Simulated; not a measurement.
# CaF6Pd, RPBE with spin-orbit coupling: a self-consistent calculation at fixed positions

Program: an electronic-structure code (development build), plane waves with its own PAW datasets. The cell is strained, with displaced atoms. It was generated, and needn't be a real material.

## Input

Lengths are in Å, energies in eV and positions fractional. Keys for the starting density, mixing and convergence are left out.

```yaml
crystal:
  lattice:
    - [2.620324, 4.560772, -0.003823]
    - [-2.645636, 4.575386, 0.007595]
    - [-2.647898, 1.532037, 4.957661]
  atoms:
    - { symbol: Ca, position: [0.510428, 0.970728, 0.511943] }
    - { symbol: F, position: [0.238517, 0.858494, 0.795049] }
    - { symbol: F, position: [0.912292, 0.453678, 0.781445] }
    - { symbol: F, position: [0.63219, 0.102884, 0.796584] }
    - { symbol: F, position: [0.746633, 0.159506, 0.212739] }
    - { symbol: F, position: [0.096224, 0.541124, 0.210314] }
    - { symbol: F, position: [0.359167, 0.88559, 0.204835] }
    - { symbol: Pd, position: [0.994904, 0.001868, 0.003776], spin: 1, spin_axis: [-0.45453, 0.26299, 0.85102] }
kpoints:
  mp_grid: { grid: [4, 5, 4], shift: [0.5, 0.5, 0.5] }
magnetization:
  noncollinear: true
  spin_orbit: true
scf:
  occupations: { method: cold, width: 0.0306 }
hamiltonian:
  pseudopotentials: { kind: paw_fr }
  xc: rpbe
basis:
  ecutwfc: 420
```

## Result

- Free energy: -13668.1451 eV per cell, -1708.5181 eV per atom (its zero depends on the PAW datasets)
- Energy extrapolated to zero smearing: -13668.1451 eV per cell
- Valence electrons: 70
- k-points at the start of the run: 80
- Spin: spinor wavefunctions, with every site's spin moment under 0.01 μB

Electrons near each atom are the smooth valence density's integral over a sphere (radii in Å: Ca 1.40, F 0.96, Pd 1.40). The spheres may overlap, only waves up to 11 Å⁻¹ are summed, and the values aren't ionic charges.

| Atom | Electrons |
|---|---|
| Ca 1 | 8.54 |
| F 2 | 6.73 |
| F 3 | 6.72 |
| F 4 | 6.70 |
| F 5 | 6.71 |
| F 6 | 6.70 |
| F 7 | 6.72 |
| Pd 8 | 18.10 |

Long-wave Fourier components of the smooth valence density, as its integral over the cell times exp(-iG·r), in electrons:

| h k l | d, Å | Re | Im |
|---|---|---|---|
| 0 0 1 | 4.951 | 17.1 | 0.19 |
| 0 1 1 | 4.376 | 9.97 | -0.25 |
| 1 1 0 | 4.365 | 8.62 | -0.57 |
| 1 0 0 | 4.348 | 9.48 | 0.44 |
| 1 1 1 | 3.892 | 24.5 | -0.67 |
| 0 1 0 | 3.887 | 24.6 | 0.80 |
| 1 0 -1 | 3.886 | 23.5 | -0.28 |
| 0 1 2 | 2.889 | 13.9 | 1.19 |
| 1 1 -1 | 2.880 | 13.4 | 2.53 |
| 1 0 1 | 2.873 | 13.2 | -0.65 |
| 1 2 1 | 2.643 | 0.38 | 0.25 |
| 1 -1 -1 | 2.633 | 1.02 | -0.86 |
| 2 1 0 | 2.630 | 0.92 | -0.04 |
| 1 0 -2 | 2.491 | 4.08 | 0.61 |

This state isn't known to be the ground state.
